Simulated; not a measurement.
# Fe2Pd4F8, a composed functional: a self-consistent calculation at fixed positions

Program: an electronic-structure code (development build), plane waves with its own PAW datasets. The cell is a known structure type with other elements put in, then strained and with its atoms displaced. It was generated, and needn't be a real material.

## Input

Lengths are in Å, energies in eV and positions fractional. Keys for the starting density, mixing and convergence are left out.

```yaml
crystal:
  lattice:
    - [-0.003357, 4.19678, 4.17516]
    - [4.183703, -0.025774, 4.197577]
    - [4.167487, 4.202981, -0.009558]
  atoms:
    - { symbol: Fe, position: [0.127298, 0.118523, 0.134748] }
    - { symbol: Fe, position: [0.878534, 0.88511, 0.876535] }
    - { symbol: Pd, position: [0.493752, 0.500455, 0.511793] }
    - { symbol: Pd, position: [0.998625, 0.499058, 0.495873] }
    - { symbol: Pd, position: [0.499056, 0.489499, 0.001971] }
    - { symbol: Pd, position: [0.486965, 0.006433, 0.498795] }
    - { symbol: F, position: [0.261666, 0.251688, 0.256787] }
    - { symbol: F, position: [0.266454, 0.748136, 0.734333] }
    - { symbol: F, position: [0.260944, 0.254682, 0.730458] }
    - { symbol: F, position: [0.748923, 0.269319, 0.737781] }
    - { symbol: F, position: [0.726997, 0.261365, 0.258271] }
    - { symbol: F, position: [0.741714, 0.734685, 0.743424] }
    - { symbol: F, position: [0.25842, 0.717356, 0.260161] }
    - { symbol: F, position: [0.735421, 0.737766, 0.281283] }
kpoints:
  mp_grid: { grid: [4, 4, 4], shift: [0.0, 0.5, 0.0] }
magnetization:
  spin_polarized: false
scf:
  occupations: { method: fermi_dirac }
  lower_state_search: "off"
hamiltonian:
  pseudopotentials: { kind: paw }
  xc:
    exchange: { pbe: { weight: 1.0, kappa: 0.585, mu: 0.187 } }
    correlation: pbe
basis:
  ecutwfc: 420
```

## Result

- Free energy: -43117.6439 eV per cell, -3079.8317 eV per atom (its zero depends on the PAW datasets)
- Energy extrapolated to zero smearing: -43117.2545 eV per cell
- Valence electrons: 160
- k-points at the start of the run: 32
- Spin: not polarised

Electrons near each atom are the smooth valence density's integral over a sphere (radii in Å: Fe 1.40, Pd 1.40, F 0.96). The spheres may overlap, only waves up to 11 Å⁻¹ are summed, and the values aren't ionic charges.

| Atom | Electrons |
|---|---|
| Fe 1 | 16.03 |
| Fe 2 | 16.05 |
| Pd 3 | 17.96 |
| Pd 4 | 17.92 |
| Pd 5 | 17.87 |
| Pd 6 | 17.91 |
| F 7 | 6.86 |
| F 8 | 6.84 |
| F 9 | 6.82 |
| F 10 | 6.84 |
| F 11 | 6.80 |
| F 12 | 6.79 |
| F 13 | 6.82 |
| F 14 | 6.83 |

Long-wave Fourier components of the smooth valence density, as its integral over the cell times exp(-iG·r), in electrons:

| h k l | d, Å | Re | Im |
|---|---|---|---|
| 0 1 0 | 4.867 | -13.4 | -1.98 |
| 0 0 1 | 4.842 | -15.3 | -0.19 |
| 1 0 0 | 4.833 | -14.0 | -2.13 |
| 1 1 1 | 4.828 | 14.3 | 4.06 |
| 1 0 1 | 4.213 | -0.56 | 0.96 |
| 1 1 0 | 4.191 | 1.52 | 0.00 |
| 0 1 1 | 4.177 | 0.67 | -0.97 |
| 0 1 -1 | 2.982 | 23.2 | -0.32 |
| 1 -1 0 | 2.973 | 23.1 | -2.35 |
| 1 2 1 | 2.963 | -23.0 | 0.80 |
| 2 1 1 | 2.960 | -22.8 | 0.68 |
| 1 1 2 | 2.959 | -22.9 | -0.68 |
| 1 0 -1 | 2.954 | 23.0 | 1.64 |
| 1 -1 1 | 2.546 | 33.5 | 0.56 |

This state isn't known to be the ground state.
